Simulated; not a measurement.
# TiF3, r2SCAN: a self-consistent calculation at fixed positions

Program: an electronic-structure code (development build), plane waves with its own PAW datasets. The cell is a known structure type with other elements put in, at an estimated volume. It was generated, and needn't be a real material.

## Input

Lengths are in Å, energies in eV and positions fractional. Keys for the starting density, mixing and convergence are left out.

```yaml
crystal:
  lattice:
    - [3.92073036, 0.0, 0.0]
    - [0.0, 3.92073036, 0.0]
    - [0.0, 0.0, 3.92073036]
  symmetry: { detect: false, time_reversal: true }
  atoms:
    - { symbol: Ti, position: [0.0, 0.0, 0.0], spin: 1.0 }
    - { symbol: F, position: [0.5, 0.0, 0.0] }
    - { symbol: F, position: [0.0, 0.5, 0.0] }
    - { symbol: F, position: [0.0, 0.0, 0.5] }
kpoints:
  mp_grid: { grid: [5, 5, 5], shift: [0.0, 0.0, 0.0] }
magnetization:
  spin_polarized: true
scf:
  occupations: { method: gaussian, width: 0.0512 }
hamiltonian:
  pseudopotentials: { kind: paw }
  xc: r2scan
basis:
  ecutwfc: 500
```

## Result

- Free energy: -4939.5009 eV per cell, -1234.8752 eV per atom (its zero depends on the PAW datasets)
- Energy extrapolated to zero smearing: -4939.4999 eV per cell
- Valence electrons: 33
- k-points at the start of the run: 63
- Spin: collinear
- Total spin moment of the cell: about 1.0 μB

Electrons near each atom are the smooth valence density's integral over a sphere (radii in Å: Ti 1.40, F 0.96). The spheres may overlap, only waves up to 11 Å⁻¹ are summed, and the values aren't ionic charges. The spin moments are the program's own, from other spheres that don't overlap.

| Atom | Electrons | Spin moment, μB |
|---|---|---|
| Ti 1 | 11.56 | 0.73 |
| F 2 | 6.78 | -0.01 |
| F 3 | 6.78 | -0.01 |
| F 4 | 6.78 | -0.01 |

Long-wave Fourier components of the smooth valence density, as its integral over the cell times exp(-iG·r), in electrons:

| h k l | d, Å | Re | Im |
|---|---|---|---|
| 0 0 1 | 3.921 | 14.6 | 0.00 |
| 0 1 0 | 3.921 | 14.5 | 0.00 |
| 1 0 0 | 3.921 | 14.5 | 0.00 |
| 0 1 1 | 2.772 | 1.47 | 0.00 |
| 0 1 -1 | 2.772 | 1.47 | 0.00 |
| 1 0 1 | 2.772 | 1.47 | 0.00 |
| 1 0 -1 | 2.772 | 1.47 | 0.00 |
| 1 1 0 | 2.772 | 1.48 | 0.00 |
| 1 -1 0 | 2.772 | 1.45 | 0.00 |
| 1 1 1 | 2.264 | -7.96 | 0.00 |
| 1 1 -1 | 2.264 | -7.96 | 0.00 |
| 1 -1 1 | 2.264 | -7.97 | 0.00 |
| 1 -1 -1 | 2.264 | -7.97 | 0.00 |
| 0 0 2 | 1.960 | 16.5 | 0.00 |

This state isn't known to be the ground state.
